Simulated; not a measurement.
# GdHWGa, r2SCAN: a self-consistent calculation at fixed positions

Program: an electronic-structure code (development build), plane waves with its own PAW datasets. The cell is a known structure type with other elements put in, at an estimated volume. It was generated, and needn't be a real material.

## Input

Lengths are in Å, energies in eV and positions fractional. Keys for the starting density, mixing and convergence are left out.

```yaml
crystal:
  lattice:
    - [4.14026012, 0.0, 0.0]
    - [-2.07013006, 3.5855747, 0.0]
    - [0.0, 0.0, 4.87278052]
  atoms:
    - { symbol: Gd, position: [0.0, 0.0, 0.0] }
    - { symbol: H, position: [0.6667, 0.3333, 0.9056] }
    - { symbol: W, position: [0.3333, 0.6667, 0.4402] }
    - { symbol: Ga, position: [0.6667, 0.3333, 0.5585] }
kpoints:
  mp_grid: { grid: [5, 5, 4], shift: [0.0, 0.0, 0.5] }
magnetization:
  spin_polarized: true
scf:
  occupations: { method: fermi_dirac, width: 0.0592 }
hamiltonian:
  pseudopotentials: { kind: paw }
  xc: r2scan
basis:
  ecutwfc: 500
```

## Result

- Free energy: -23547.4658 eV per cell, -5886.8664 eV per atom (its zero depends on the PAW datasets)
- Energy extrapolated to zero smearing: -23547.4553 eV per cell
- Valence electrons: 46
- k-points at the start of the run: 30
- Spin: collinear
- Total spin moment of the cell: about -6.0 μB

Electrons near each atom are the smooth valence density's integral over a sphere (radii in Å: Gd 1.40, H 0.66, W 1.40, Ga 1.40). The spheres may overlap, only waves up to 11 Å⁻¹ are summed, and the values aren't ionic charges. The spin moments are the program's own, from other spheres that don't overlap.

| Atom | Electrons | Spin moment, μB |
|---|---|---|
| Gd 1 | 15.65 | -6.97 |
| H 2 | 0.67 | 0.03 |
| W 3 | 12.44 | 0.91 |
| Ga 4 | 12.68 | 0.00 |

Long-wave Fourier components of the smooth valence density, as its integral over the cell times exp(-iG·r), in electrons:

| h k l | d, Å | Re | Im |
|---|---|---|---|
| 0 0 1 | 4.873 | -5.65 | 0.50 |
| 0 1 0 | 3.586 | 2.09 | -1.67 |
| 1 0 0 | 3.586 | 2.09 | 1.67 |
| 1 -1 0 | 3.586 | 2.08 | -1.67 |
| 0 1 1 | 2.888 | 22.4 | 0.61 |
| 0 1 -1 | 2.888 | 11.8 | 1.61 |
| 1 0 1 | 2.888 | 11.8 | -1.61 |
| 1 0 -1 | 2.888 | 22.4 | -0.61 |
| 1 -1 1 | 2.888 | 22.4 | 0.61 |
| 1 -1 -1 | 2.888 | 11.8 | 1.61 |
| 0 0 2 | 2.436 | 18.8 | -1.11 |
| 1 1 0 | 2.070 | 18.7 | 0.00 |
| 1 -2 0 | 2.070 | 18.7 | 0.00 |
| 2 -1 0 | 2.070 | 18.7 | 0.00 |

This state isn't known to be the ground state.
